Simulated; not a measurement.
# S4Si2, PBEsol: a self-consistent calculation at fixed positions

Program: an electronic-structure code (development build), plane waves with its own PAW datasets. The cell is strained, with displaced atoms. It was generated, and needn't be a real material.

## Input

Lengths are in Å, energies in eV and positions fractional. Keys for the starting density, mixing and convergence are left out.

```yaml
crystal:
  lattice:
    - [-0.058213, 0.034391, 5.406391]
    - [4.616933, -2.728965, 2.635923]
    - [4.647076, 2.680812, -2.736003]
  atoms:
    - { symbol: S, position: [0.237191, 0.931046, 0.339431] }
    - { symbol: S, position: [0.804225, 0.0798, 0.676618] }
    - { symbol: S, position: [0.382994, 0.297873, 0.967287] }
    - { symbol: S, position: [0.71961, 0.674793, 0.10346] }
    - { symbol: Si, position: [0.293285, 0.959505, 0.002546] }
    - { symbol: Si, position: [0.739534, 0.991742, 0.991243] }
kpoints:
  mp_grid: { grid: [5, 4, 4], shift: [0.0, 0.5, 0.0] }
magnetization:
  spin_polarized: false
scf:
  occupations: { method: fermi_dirac }
  lower_state_search: "off"
hamiltonian:
  pseudopotentials: { kind: paw }
  xc: pbesol
basis:
  ecutwfc: 420
```

## Result

- Free energy: -4784.4575 eV per cell, -797.4096 eV per atom (its zero depends on the PAW datasets)
- Energy extrapolated to zero smearing: -4784.4575 eV per cell
- Valence electrons: 32
- k-points at the start of the run: 40
- Spin: not polarised

Electrons near each atom are the smooth valence density's integral over a sphere (radii in Å: S 1.32, Si 1.40). The spheres may overlap, only waves up to 11 Å⁻¹ are summed, and the values aren't ionic charges.

| Atom | Electrons |
|---|---|
| S 1 | 5.37 |
| S 2 | 5.54 |
| S 3 | 5.60 |
| S 4 | 5.85 |
| Si 5 | 4.48 |
| Si 6 | 4.70 |

Long-wave Fourier components of the smooth valence density, as its integral over the cell times exp(-iG·r), in electrons:

| h k l | d, Å | Re | Im |
|---|---|---|---|
| 0 1 0 | 4.714 | 8.94 | 0.15 |
| 1 0 -1 | 4.713 | -1.04 | 0.27 |
| 0 0 1 | 4.672 | 7.85 | -1.41 |
| 0 1 1 | 4.631 | 4.47 | 0.49 |
| 1 1 0 | 4.625 | -0.15 | 0.35 |
| 1 0 0 | 3.860 | -2.52 | 1.05 |
| 1 1 -1 | 3.812 | 0.81 | -0.29 |
| 1 -1 -1 | 2.998 | 8.87 | -0.93 |
| 1 0 -2 | 2.955 | -10.1 | -0.37 |
| 1 1 1 | 2.933 | -9.24 | 3.05 |
| 1 2 0 | 2.932 | 9.34 | -1.59 |
| 0 1 -1 | 2.722 | -4.73 | -0.71 |
| 1 -1 -2 | 2.706 | -0.96 | 0.17 |
| 2 1 -1 | 2.703 | 6.97 | -2.42 |

This state isn't known to be the ground state.
